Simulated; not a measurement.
# Rb4Se6Ge2, BLYP: a self-consistent calculation at fixed positions

Program: an electronic-structure code (development build), plane waves with its own PAW datasets. The cell matches entry 8104146 of the Crystallography Open Database, at 0.975 times its volume per atom.

## Input

Lengths are in Å, energies in eV and positions fractional. Keys for the starting density, mixing and convergence are left out.

```yaml
crystal:
  lattice:
    - [6.88511385, 3.5370196, 0.0]
    - [6.88511385, -3.5370196, 0.0]
    - [5.5954331, 0.0, -8.16886403]
  atoms:
    - { symbol: Rb, position: [0.8099, 0.8099, 0.8179] }
    - { symbol: Rb, position: [0.1901, 0.1901, 0.1821] }
    - { symbol: Se, position: [0.1117, 0.1117, 0.5922] }
    - { symbol: Se, position: [0.8883, 0.8883, 0.4078] }
    - { symbol: Ge, position: [0.1197, 0.1197, 0.8146] }
    - { symbol: Ge, position: [0.8803, 0.8803, 0.1854] }
    - { symbol: Se, position: [0.2864, 0.7136, 0.0] }
    - { symbol: Se, position: [0.7136, 0.2864, 0.0] }
    - { symbol: Rb, position: [0.586, 0.586, 0.6309] }
    - { symbol: Rb, position: [0.414, 0.414, 0.3691] }
    - { symbol: Se, position: [0.2984, 0.2984, 0.7752] }
    - { symbol: Se, position: [0.7016, 0.7016, 0.2248] }
kpoints:
  mp_grid: { grid: [3, 3, 3], shift: [0.5, 0.5, 0.5] }
magnetization:
  spin_polarized: false
scf:
  occupations: { method: fermi_dirac }
  lower_state_search: "off"
hamiltonian:
  pseudopotentials: { kind: paw }
  xc: blyp
basis:
  ecutwfc: 420
```

## Result

- Free energy: -54620.3211 eV per cell, -4551.6934 eV per atom (its zero depends on the PAW datasets)
- Energy extrapolated to zero smearing: -54620.3188 eV per cell
- Valence electrons: 160
- k-points at the start of the run: 10
- Spin: not polarised

Electrons near each atom are the smooth valence density's integral over a sphere (radii in Å: Rb 1.40, Se 1.40, Ge 1.40). The spheres may overlap, only waves up to 11 Å⁻¹ are summed, and the values aren't ionic charges.

| Atom | Electrons |
|---|---|
| Rb 1 | 7.45 |
| Rb 2 | 7.45 |
| Se 3 | 15.10 |
| Se 4 | 15.10 |
| Ge 5 | 13.08 |
| Ge 6 | 13.08 |
| Se 7 | 15.00 |
| Se 8 | 15.00 |
| Rb 9 | 7.44 |
| Rb 10 | 7.44 |
| Se 11 | 15.10 |
| Se 12 | 15.10 |

Long-wave Fourier components of the smooth valence density, as its integral over the cell times exp(-iG·r), in electrons:

| h k l | d, Å | Re | Im |
|---|---|---|---|
| 0 0 1 | 8.169 | 15.8 | 0.00 |
| 1 1 1 | 6.801 | 35.8 | 0.00 |
| 0 1 0 | 6.005 | 18.1 | 0.00 |
| 1 0 0 | 6.005 | 18.1 | 0.00 |
| 0 1 1 | 5.722 | 26.7 | 0.00 |
| 1 0 1 | 5.722 | 26.7 | 0.00 |
| 1 1 0 | 5.680 | 7.75 | 0.00 |
| 1 1 2 | 4.867 | 24.4 | 0.00 |
| 0 1 -1 | 4.268 | -42.7 | 0.00 |
| 1 0 -1 | 4.268 | -42.7 | 0.00 |
| 0 0 2 | 4.084 | -11.8 | 0.00 |
| 0 1 2 | 3.974 | -2.53 | 0.00 |
| 1 0 2 | 3.974 | -2.53 | 0.00 |
| 1 2 1 | 3.830 | 6.56 | 0.00 |

This state isn't known to be the ground state.
